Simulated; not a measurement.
# Se8Re4, a composed functional: a self-consistent calculation at fixed positions

Program: an electronic-structure code (development build), plane waves with its own PAW datasets. The cell is disordered. It was generated, and needn't be a real material.

## Input

Lengths are in Å, energies in eV and positions fractional. Keys for the starting density, mixing and convergence are left out.

```yaml
crystal:
  lattice:
    - [5.966038, -1.299937, 0.305772]
    - [-0.81595, 7.593754, 0.240947]
    - [0.071191, -0.141605, 5.913389]
  atoms:
    - { symbol: Se, position: [0.566961, 0.619621, 0.651076] }
    - { symbol: Se, position: [0.310836, 0.48295, 0.328573] }
    - { symbol: Re, position: [0.465431, 0.878888, 0.365767] }
    - { symbol: Re, position: [0.653549, 0.135243, 0.808324] }
    - { symbol: Se, position: [0.036295, 0.693095, 0.902765] }
    - { symbol: Se, position: [0.633352, 0.470466, 0.016082] }
    - { symbol: Se, position: [0.904188, 0.12458, 0.220921] }
    - { symbol: Se, position: [0.164016, 0.031499, 0.881896] }
    - { symbol: Se, position: [0.933557, 0.464604, 0.569665] }
    - { symbol: Se, position: [0.581625, 0.270042, 0.374329] }
    - { symbol: Re, position: [0.950454, 0.791181, 0.353493] }
    - { symbol: Re, position: [0.173391, 0.383948, 0.900719] }
kpoints:
  mp_grid: { grid: [3, 3, 3], shift: [0.0, 0.5, 0.0] }
magnetization:
  spin_polarized: false
scf:
  occupations: { method: fermi_dirac, width: 0.1419 }
  lower_state_search: "off"
hamiltonian:
  pseudopotentials: { kind: paw }
  xc: { exchange: { rpbe: 0.37, slater: 0.63 }, correlation: pbe }
basis:
  ecutwfc: 420
```

## Result

- Free energy: -85744.2893 eV per cell, -7145.3574 eV per atom (its zero depends on the PAW datasets)
- Energy extrapolated to zero smearing: -85743.8276 eV per cell
- Valence electrons: 188
- k-points at the start of the run: 14
- Spin: not polarised

Electrons near each atom are the smooth valence density's integral over a sphere (radii in Å: Se 1.40, Re 1.40). The spheres may overlap, only waves up to 11 Å⁻¹ are summed, and the values aren't ionic charges.

| Atom | Electrons |
|---|---|
| Se 1 | 15.01 |
| Se 2 | 15.00 |
| Re 3 | 13.03 |
| Re 4 | 13.05 |
| Se 5 | 15.03 |
| Se 6 | 15.05 |
| Se 7 | 14.90 |
| Se 8 | 14.88 |
| Se 9 | 15.08 |
| Se 10 | 15.00 |
| Re 11 | 13.14 |
| Re 12 | 13.32 |

Long-wave Fourier components of the smooth valence density, as its integral over the cell times exp(-iG·r), in electrons:

| h k l | d, Å | Re | Im |
|---|---|---|---|
| 0 1 0 | 7.252 | -24.4 | -8.38 |
| 0 0 1 | 5.900 | -0.30 | -2.96 |
| 1 0 0 | 5.789 | 4.01 | 8.74 |
| 1 -1 0 | 5.436 | -0.73 | -9.61 |
| 0 1 1 | 4.643 | 3.30 | -18.4 |
| 0 1 -1 | 4.513 | 12.4 | -0.77 |
| 1 0 1 | 4.291 | 20.6 | -4.84 |
| 1 -1 1 | 4.093 | 25.8 | -15.4 |
| 1 0 -1 | 3.990 | 14.2 | -17.3 |
| 1 1 0 | 3.957 | 16.9 | 9.24 |
| 1 -1 -1 | 3.908 | 0.48 | -6.13 |
| 1 -2 0 | 3.630 | -21.4 | -10.0 |
| 0 2 0 | 3.626 | 16.8 | -6.90 |
| 1 1 1 | 3.390 | 27.3 | -17.0 |

This state isn't known to be the ground state.
